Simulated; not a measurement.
# Ba2Ni2F8, PBE: a self-consistent calculation at fixed positions

Program: an electronic-structure code (development build), plane waves with its own PAW datasets. The cell is strained, with displaced atoms. It was generated, and needn't be a real material.

## Input

Lengths are in Å, energies in eV and positions fractional. Keys for the starting density, mixing and convergence are left out.

```yaml
crystal:
  lattice:
    - [4.202945, 0.002221, 0.000471]
    - [2.097603, -7.307348, -0.000402]
    - [-0.000657, -0.000511, -5.852464]
  atoms:
    - { symbol: Ba, position: [0.147079, 0.714149, 0.247722] }
    - { symbol: Ba, position: [0.857094, 0.290179, 0.743941] }
    - { symbol: Ni, position: [0.415905, 0.170886, 0.2801] }
    - { symbol: Ni, position: [0.586398, 0.825791, 0.782588] }
    - { symbol: F, position: [0.315091, 0.391779, 0.480939] }
    - { symbol: F, position: [0.691887, 0.602281, 0.982487] }
    - { symbol: F, position: [0.333201, 0.329354, 0.012228] }
    - { symbol: F, position: [0.658435, 0.669321, 0.515057] }
    - { symbol: F, position: [0.520671, 0.953662, 0.094385] }
    - { symbol: F, position: [0.469125, 0.048526, 0.601412] }
    - { symbol: F, position: [0.924063, 0.155105, 0.281947] }
    - { symbol: F, position: [0.077529, 0.840452, 0.780107] }
kpoints:
  mp_grid: { grid: [5, 3, 3], shift: [0.5, 0.0, 0.0] }
magnetization:
  spin_polarized: false
scf:
  occupations: { method: gaussian, width: 0.1634 }
  lower_state_search: "off"
hamiltonian:
  pseudopotentials: { kind: paw }
  xc: pbe
basis:
  ecutwfc: 420
```

## Result

- Free energy: -30055.4006 eV per cell, -2504.6167 eV per atom (its zero depends on the PAW datasets)
- Energy extrapolated to zero smearing: -30055.3517 eV per cell
- Valence electrons: 112
- k-points at the start of the run: 23
- Spin: not polarised

Electrons near each atom are the smooth valence density's integral over a sphere (radii in Å: Ba 1.40, Ni 1.38, F 0.96). The spheres may overlap, only waves up to 11 Å⁻¹ are summed, and the values aren't ionic charges.

| Atom | Electrons |
|---|---|
| Ba 1 | 7.31 |
| Ba 2 | 7.32 |
| Ni 3 | 17.70 |
| Ni 4 | 17.71 |
| F 5 | 6.71 |
| F 6 | 6.70 |
| F 7 | 6.71 |
| F 8 | 6.71 |
| F 9 | 6.71 |
| F 10 | 6.70 |
| F 11 | 6.67 |
| F 12 | 6.67 |

Long-wave Fourier components of the smooth valence density, as its integral over the cell times exp(-iG·r), in electrons:

| h k l | d, Å | Re | Im |
|---|---|---|---|
| 0 1 0 | 7.309 | 15.1 | -0.01 |
| 0 0 1 | 5.853 | 0.20 | 0.27 |
| 0 1 1 | 4.569 | -25.5 | 7.03 |
| 0 1 -1 | 4.568 | 25.7 | 7.86 |
| 1 0 0 | 4.040 | -31.7 | -0.41 |
| 1 1 0 | 4.038 | -30.0 | -0.65 |
| 0 2 0 | 3.654 | -23.0 | -0.32 |
| 1 0 -1 | 3.325 | 16.2 | 3.91 |
| 1 0 1 | 3.325 | -16.2 | 3.93 |
| 1 1 -1 | 3.324 | -17.3 | -3.58 |
| 1 1 1 | 3.324 | 15.7 | -4.32 |
| 1 -1 0 | 3.184 | 6.59 | -0.59 |
| 1 2 0 | 3.181 | 5.89 | 0.67 |
| 0 2 1 | 3.100 | -29.6 | 9.59 |

This state isn't known to be the ground state.
